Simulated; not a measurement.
# Pt4Hg2Se6, a composed functional: a self-consistent calculation at fixed positions

Program: an electronic-structure code (development build), plane waves with its own PAW datasets. The cell matches entry 9016399 of the Crystallography Open Database, at 0.972 times its volume per atom.

## Input

Lengths are in Å, energies in eV and positions fractional. Keys for the starting density, mixing and convergence are left out.

```yaml
crystal:
  lattice:
    - [7.278025, 0.0, 0.0]
    - [0.0, 7.278025, 0.0]
    - [0.0, 0.0, 5.245285]
  atoms:
    - { symbol: Pt, position: [0.0, 0.0, 0.0] }
    - { symbol: Pt, position: [0.5, 0.0, 0.0] }
    - { symbol: Pt, position: [0.0, 0.5, 0.0] }
    - { symbol: Pt, position: [0.5, 0.5, 0.0] }
    - { symbol: Hg, position: [0.33333, 0.66667, 0.3507] }
    - { symbol: Hg, position: [0.66667, 0.33333, 0.6493] }
    - { symbol: Se, position: [0.8196, 0.1804, 0.2492] }
    - { symbol: Se, position: [0.8196, 0.6392, 0.2492] }
    - { symbol: Se, position: [0.3608, 0.1804, 0.2492] }
    - { symbol: Se, position: [0.1804, 0.8196, 0.7508] }
    - { symbol: Se, position: [0.6392, 0.8196, 0.7508] }
    - { symbol: Se, position: [0.1804, 0.3608, 0.7508] }
kpoints:
  mp_grid: { grid: [3, 3, 4], shift: [0.5, 0.5, 0.5] }
magnetization:
  spin_polarized: false
scf:
  occupations: { method: fermi_dirac }
  lower_state_search: "off"
hamiltonian:
  pseudopotentials: { kind: paw }
  xc:
    exchange: { pbe: { weight: 1.0, kappa: 0.912, mu: 0.1516 } }
    correlation: pbe
basis:
  ecutwfc: 420
```

## Result

- Free energy: -109666.4726 eV per cell, -9138.8727 eV per atom (its zero depends on the PAW datasets)
- Energy extrapolated to zero smearing: -109666.3494 eV per cell
- Valence electrons: 208
- k-points at the start of the run: 12
- Spin: not polarised

Electrons near each atom are the smooth valence density's integral over a sphere (radii in Å: Pt 1.40, Hg 1.40, Se 1.40). The spheres may overlap, only waves up to 11 Å⁻¹ are summed, and the values aren't ionic charges.

| Atom | Electrons |
|---|---|
| Pt 1 | 17.04 |
| Pt 2 | 17.47 |
| Pt 3 | 17.47 |
| Pt 4 | 16.85 |
| Hg 5 | 18.60 |
| Hg 6 | 18.60 |
| Se 7 | 15.06 |
| Se 8 | 15.27 |
| Se 9 | 15.27 |
| Se 10 | 15.06 |
| Se 11 | 15.27 |
| Se 12 | 15.27 |

Long-wave Fourier components of the smooth valence density, as the integral over the cell of the density times exp(-iG·r), in electrons:

| h k l | d, Å | Re | Im |
|---|---|---|---|
| 0 1 0 | 7.278 | -12.2 | 0.00 |
| 1 0 0 | 7.278 | -12.2 | 0.00 |
| 0 0 1 | 5.245 | 40.8 | 0.00 |
| 1 1 0 | 5.146 | 7.86 | 0.00 |
| 1 -1 0 | 5.146 | -11.0 | 0.00 |
| 0 1 1 | 4.255 | 3.99 | 0.00 |
| 0 1 -1 | 4.255 | 14.4 | 0.00 |
| 1 0 1 | 4.255 | 14.4 | 0.00 |
| 1 0 -1 | 4.255 | 3.99 | 0.00 |
| 1 1 1 | 3.674 | -17.1 | 0.00 |
| 1 1 -1 | 3.674 | -17.1 | 0.00 |
| 1 -1 1 | 3.674 | 3.25 | 0.00 |
| 1 -1 -1 | 3.674 | 13.5 | 0.00 |
| 0 2 0 | 3.639 | 0.96 | 0.00 |

This state isn't known to be the ground state.
